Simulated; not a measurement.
# Ag16Cd16, a composed functional: a self-consistent calculation at fixed positions

Program: an electronic-structure code (development build), plane waves with its own PAW datasets. The cell is a crystal's, with a point defect. It was generated, and needn't be a real material.

## Input

Lengths are in Å, energies in eV and positions fractional. Keys for the starting density, mixing and convergence are left out.

```yaml
crystal:
  lattice:
    - [6.745893, -3.373801, -0.000274]
    - [6.743521, 10.116661, 0.000251]
    - [-0.000143, 0.000262, 6.745904]
  atoms:
    - { symbol: Ag, position: [0.000898, 0.985947, 0.998254] }
    - { symbol: Ag, position: [0.977176, 0.009382, 0.479228] }
    - { symbol: Cd, position: [0.729228, 0.24678, 0.02944] }
    - { symbol: Ag, position: [0.734018, 0.250668, 0.498182] }
    - { symbol: Ag, position: [0.488823, 0.515738, 0.027528] }
    - { symbol: Ag, position: [0.493197, 0.503798, 0.528464] }
    - { symbol: Ag, position: [0.268945, 0.758691, 0.999792] }
    - { symbol: Ag, position: [0.247473, 0.764315, 0.524294] }
    - { symbol: Ag, position: [0.884337, 0.613347, 0.994148] }
    - { symbol: Ag, position: [0.883094, 0.613042, 0.492822] }
    - { symbol: Ag, position: [0.64679, 0.8769, 0.956906] }
    - { symbol: Ag, position: [0.627622, 0.880023, 0.467027] }
    - { symbol: Ag, position: [0.391848, 0.120892, 0.003842] }
    - { symbol: Ag, position: [0.383194, 0.116848, 0.494328] }
    - { symbol: Ag, position: [0.144068, 0.375007, 0.984586] }
    - { symbol: Ag, position: [0.106034, 0.39522, 0.473647] }
    - { symbol: Ag, position: [0.847994, 0.437308, 0.241054] }
    - { symbol: Cd, position: [0.825745, 0.436411, 0.763812] }
    - { symbol: Cd, position: [0.572119, 0.686838, 0.231098] }
    - { symbol: Cd, position: [0.544455, 0.690044, 0.724624] }
    - { symbol: Cd, position: [0.309836, 0.936199, 0.294294] }
    - { symbol: Cd, position: [0.319838, 0.918497, 0.742292] }
    - { symbol: Cd, position: [0.047353, 0.185996, 0.221822] }
    - { symbol: Cd, position: [0.045687, 0.179726, 0.764062] }
    - { symbol: Cd, position: [0.959858, 0.824452, 0.255599] }
    - { symbol: Cd, position: [0.936073, 0.808314, 0.770873] }
    - { symbol: Cd, position: [0.693768, 0.049422, 0.253225] }
    - { symbol: Cd, position: [0.691513, 0.069721, 0.73973] }
    - { symbol: Cd, position: [0.402908, 0.323379, 0.277753] }
    - { symbol: Cd, position: [0.390126, 0.314596, 0.743579] }
    - { symbol: Cd, position: [0.177332, 0.572852, 0.237434] }
    - { symbol: Cd, position: [0.198624, 0.569419, 0.755524] }
kpoints:
  mp_grid: { grid: [3, 2, 3], shift: [0.5, 0.5, 0.5] }
magnetization:
  spin_polarized: false
scf:
  occupations: { method: fermi_dirac }
  lower_state_search: "off"
hamiltonian:
  pseudopotentials: { kind: paw }
  xc: { exchange: r2scan, correlation: pbe }
basis:
  ecutwfc: 500
```

## Result

- Free energy: -253942.7096 eV per cell, -7935.7097 eV per atom (its zero depends on the PAW datasets)
- Energy extrapolated to zero smearing: -253942.5932 eV per cell
- Valence electrons: 624
- k-points at the start of the run: 9
- Spin: not polarised

Electrons near each atom are the smooth valence density's integral over a sphere (radii in Å: Ag 1.40, Cd 1.40). The spheres may overlap, only waves up to 11 Å⁻¹ are summed, and the values aren't ionic charges.

| Atom | Electrons |
|---|---|
| Ag 1 | 18.12 |
| Ag 2 | 18.15 |
| Cd 3 | 18.76 |
| Ag 4 | 18.02 |
| Ag 5 | 18.07 |
| Ag 6 | 18.06 |
| Ag 7 | 18.13 |
| Ag 8 | 18.22 |
| Ag 9 | 18.11 |
| Ag 10 | 18.06 |
| Ag 11 | 18.10 |
| Ag 12 | 18.13 |
| Ag 13 | 18.01 |
| Ag 14 | 18.07 |
| Ag 15 | 18.17 |
| Ag 16 | 18.19 |
| Ag 17 | 18.13 |
| Cd 18 | 18.73 |
| Cd 19 | 18.75 |
| Cd 20 | 18.80 |
| Cd 21 | 18.82 |
| Cd 22 | 18.85 |
| Cd 23 | 18.74 |
| Cd 24 | 18.70 |
| Cd 25 | 18.79 |
| Cd 26 | 18.80 |
| Cd 27 | 18.87 |
| Cd 28 | 18.79 |
| Cd 29 | 18.78 |
| Cd 30 | 18.79 |
| Cd 31 | 18.79 |
| Cd 32 | 18.79 |

Long-wave Fourier components of the smooth valence density, as its integral over the cell times exp(-iG·r), in electrons:

| h k l | d, Å | Re | Im |
|---|---|---|---|
| 0 1 0 | 12.065 | 2.66 | 7.79 |
| 1 0 0 | 7.484 | 6.70 | -6.86 |
| 0 0 1 | 6.746 | -0.04 | -2.41 |
| 1 1 0 | 6.745 | 0.59 | 9.49 |
| 1 -1 0 | 6.034 | -11.9 | 17.7 |
| 0 2 0 | 6.032 | 10.5 | 3.93 |
| 0 1 1 | 5.888 | -13.0 | -2.95 |
| 0 1 -1 | 5.888 | 1.42 | 2.45 |
| 1 0 -1 | 5.011 | 5.33 | 10.6 |
| 1 0 1 | 5.011 | 15.0 | -6.38 |
| 1 2 0 | 5.010 | 23.5 | 14.8 |
| 1 1 -1 | 4.770 | -0.78 | -1.20 |
| 1 1 1 | 4.770 | 2.90 | 3.71 |
| 1 -1 -1 | 4.498 | 12.0 | 7.34 |

This state isn't known to be the ground state.
